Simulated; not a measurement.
# Si2, r2SCAN: a self-consistent calculation at fixed positions

Program: an electronic-structure code (development build), plane waves with its own PAW datasets. The cell is a known structure type with other elements put in, at an estimated volume. It was generated, and needn't be a real material.

## Input

Lengths are in Å, energies in eV and positions fractional. Keys for the starting density, mixing and convergence are left out.

```yaml
crystal:
  lattice:
    - [0.0, 2.733336, 2.733336]
    - [2.733336, 0.0, 2.733336]
    - [2.733336, 2.733336, 0.0]
  atoms:
    - { symbol: Si, position: [0.0, 0.0, 0.0] }
    - { symbol: Si, position: [0.25, 0.25, 0.25] }
kpoints:
  mp_grid: { grid: [6, 6, 6], shift: [0.0, 0.0, 0.0] }
magnetization:
  spin_polarized: false
scf:
  occupations: { method: fermi_dirac }
  lower_state_search: "off"
hamiltonian:
  pseudopotentials: { kind: paw }
  xc: r2scan
basis:
  ecutwfc: 500
```

## Result

- Free energy: -1278.1102 eV per cell, -639.0551 eV per atom (its zero depends on the PAW datasets)
- Energy extrapolated to zero smearing: -1278.1099 eV per cell
- Valence electrons: 8
- k-points at the start of the run: 16
- Spin: not polarised

Electrons near each atom are the smooth valence density's integral over a sphere (radii in Å: Si 1.40). The spheres may overlap, only waves up to 11 Å⁻¹ are summed, and the values aren't ionic charges.

| Atom | Electrons |
|---|---|
| Si 1 | 3.55 |
| Si 2 | 3.55 |

Long-wave Fourier components of the smooth valence density, as its integral over the cell times exp(-iG·r), in electrons:

| h k l | d, Å | Re | Im |
|---|---|---|---|
| 0 0 1 | 3.156 | 1.27 | -1.27 |
| 0 1 0 | 3.156 | 1.27 | -1.27 |
| 1 0 0 | 3.156 | 1.27 | -1.27 |
| 1 1 1 | 3.156 | 1.27 | 1.27 |
| 0 1 -1 | 1.933 | -0.08 | 0.00 |
| 1 0 -1 | 1.933 | -0.08 | 0.00 |
| 1 1 2 | 1.933 | -0.08 | 0.00 |
| 1 2 1 | 1.933 | -0.08 | 0.00 |
| 1 -1 0 | 1.933 | -0.08 | 0.00 |
| 2 1 1 | 1.933 | -0.08 | 0.00 |
| 0 1 2 | 1.648 | -0.26 | -0.26 |
| 0 2 1 | 1.648 | -0.26 | -0.26 |
| 1 0 2 | 1.648 | -0.26 | -0.26 |
| 1 1 -1 | 1.648 | -0.26 | 0.26 |

This state isn't known to be the ground state.
